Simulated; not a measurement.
# Cs2Cu4Cl6, r2SCAN: a self-consistent calculation at fixed positions

Program: an electronic-structure code (development build), plane waves with its own PAW datasets. The cell is disordered. It was generated, and needn't be a real material.

## Input

Lengths are in Å, energies in eV and positions fractional. Keys for the starting density, mixing and convergence are left out.

```yaml
crystal:
  lattice:
    - [7.029151, 1.089361, -0.826699]
    - [0.980978, 6.294598, -0.811268]
    - [-0.119472, 0.274759, 7.78578]
  atoms:
    - { symbol: Cs, position: [0.382116, 0.564707, 0.959032] }
    - { symbol: Cs, position: [0.994848, 0.074402, 0.332865] }
    - { symbol: Cu, position: [0.909892, 0.445881, 0.003701] }
    - { symbol: Cu, position: [0.759565, 0.179282, 0.725417] }
    - { symbol: Cu, position: [0.211172, 0.555581, 0.508672] }
    - { symbol: Cu, position: [0.570809, 0.87272, 0.420924] }
    - { symbol: Cl, position: [0.198907, 0.056648, 0.756005] }
    - { symbol: Cl, position: [0.59124, 0.023041, 0.07167] }
    - { symbol: Cl, position: [0.957944, 0.451562, 0.674297] }
    - { symbol: Cl, position: [0.381947, 0.253892, 0.282524] }
    - { symbol: Cl, position: [0.895189, 0.846395, 0.931397] }
    - { symbol: Cl, position: [0.56522, 0.896869, 0.763235] }
kpoints:
  mp_grid: { grid: [3, 3, 3], shift: [0.5, 0.0, 0.0] }
magnetization:
  spin_polarized: false
scf:
  occupations: { method: fermi_dirac }
  lower_state_search: "off"
hamiltonian:
  pseudopotentials: { kind: paw }
  xc: r2scan
total_charge: 1
basis:
  ecutwfc: 500
```

## Result

- Free energy: -44401.8680 eV per cell, -3700.1557 eV per atom (its zero depends on the PAW datasets)
- Energy extrapolated to zero smearing: -44401.7799 eV per cell
- Valence electrons: 135
- k-points at the start of the run: 14
- Spin: not polarised

Electrons near each atom are the smooth valence density's integral over a sphere (radii in Å: Cs 1.40, Cu 1.40, Cl 1.28). The spheres may overlap, only waves up to 11 Å⁻¹ are summed, and the values aren't ionic charges.

| Atom | Electrons |
|---|---|
| Cs 1 | 6.67 |
| Cs 2 | 6.66 |
| Cu 3 | 17.90 |
| Cu 4 | 17.90 |
| Cu 5 | 17.93 |
| Cu 6 | 17.86 |
| Cl 7 | 6.12 |
| Cl 8 | 6.21 |
| Cl 9 | 6.15 |
| Cl 10 | 6.15 |
| Cl 11 | 6.20 |
| Cl 12 | 6.15 |

Long-wave Fourier components of the smooth valence density, as its integral over the cell times exp(-iG·r), in electrons:

| h k l | d, Å | Re | Im |
|---|---|---|---|
| 0 0 1 | 7.717 | -7.14 | 17.3 |
| 1 0 0 | 6.765 | 3.67 | 14.3 |
| 0 1 0 | 6.088 | 0.36 | -5.72 |
| 1 1 0 | 5.424 | -16.5 | 7.06 |
| 1 0 -1 | 5.363 | 27.4 | 7.17 |
| 0 1 -1 | 4.921 | -18.6 | -10.0 |
| 1 0 1 | 4.850 | 1.65 | 29.8 |
| 1 1 -1 | 4.744 | 0.62 | -30.5 |
| 0 1 1 | 4.650 | 1.93 | -11.6 |
| 1 1 1 | 4.184 | -0.12 | 1.15 |
| 1 -1 0 | 3.963 | -38.3 | 36.6 |
| 0 0 2 | 3.859 | 16.9 | 11.1 |
| 1 -1 -1 | 3.556 | 3.83 | -10.3 |
| 1 0 -2 | 3.508 | 5.50 | -1.95 |

This state isn't known to be the ground state.
